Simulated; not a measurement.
# Nb2P2S2, r2SCAN: a self-consistent calculation at fixed positions

Program: an electronic-structure code (development build), plane waves with its own PAW datasets. The cell is a slab in vacuum. It was generated, and needn't be a real material.

## Input

Lengths are in Å, energies in eV and positions fractional. Keys for the starting density, mixing and convergence are left out.

```yaml
crystal:
  lattice:
    - [3.417312, 0.0, 0.0]
    - [7.4e-05, -4.697616, 0.0]
    - [0.0, 0.0, 21.43429911]
  atoms:
    - { symbol: Nb, position: [0.060567, 0.43057, 0.46699912] }
    - { symbol: Nb, position: [0.549686, 0.952095, 0.60343933] }
    - { symbol: P, position: [0.552271, 0.172188, 0.39716975] }
    - { symbol: P, position: [0.56567, 0.719643, 0.39656067] }
    - { symbol: S, position: [0.05441, 0.938198, 0.51602993] }
    - { symbol: S, position: [0.574277, 0.442653, 0.55566878] }
kpoints:
  mp_grid: { grid: [5, 4, 1], shift: [0.5, 0.0, 0.0] }
magnetization:
  spin_polarized: false
scf:
  occupations: { method: fermi_dirac }
  lower_state_search: "off"
hamiltonian:
  pseudopotentials: { kind: paw }
  xc: r2scan
efield:
  axis: 3
  dipole_correction: true
  amplitude: -0.042
basis:
  ecutwfc: 500
```

## Result

- Free energy: -12457.5819 eV per cell, -2076.2636 eV per atom (its zero depends on the PAW datasets)
- Energy extrapolated to zero smearing: -12457.4842 eV per cell
- Valence electrons: 48
- k-points at the start of the run: 11
- Spin: not polarised

Electrons near each atom are the smooth valence density's integral over a sphere (radii in Å: Nb 1.40, P 1.39, S 1.32). The spheres may overlap, only waves up to 11 Å⁻¹ are summed, and the values aren't ionic charges.

| Atom | Electrons |
|---|---|
| Nb 1 | 11.38 |
| Nb 2 | 11.16 |
| P 3 | 4.68 |
| P 4 | 4.60 |
| S 5 | 5.49 |
| S 6 | 5.51 |

Long-wave Fourier components of the smooth valence density, as its integral over the cell times exp(-iG·r), in electrons:

| h k l | d, Å | Re | Im |
|---|---|---|---|
| 0 0 1 | 21.434 | -41.9 | 1.77 |
| 0 0 2 | 10.717 | 26.8 | -2.70 |
| 0 0 3 | 7.145 | -9.58 | 2.28 |
| 0 0 4 | 5.359 | -2.95 | -0.47 |
| 0 1 0 | 4.698 | 1.24 | -0.80 |
| 0 1 1 | 4.589 | -1.64 | 6.98 |
| 0 1 -1 | 4.589 | 2.32 | -4.47 |
| 0 1 2 | 4.302 | -0.85 | -11.6 |
| 0 1 -2 | 4.302 | -7.41 | 6.94 |
| 0 0 5 | 4.287 | 7.76 | -2.29 |
| 0 1 3 | 3.925 | 4.34 | 12.8 |
| 0 1 -3 | 3.925 | 11.5 | -6.26 |
| 0 0 6 | 3.572 | -6.00 | 5.08 |
| 0 1 4 | 3.532 | -6.51 | -10.6 |

This state isn't known to be the ground state.
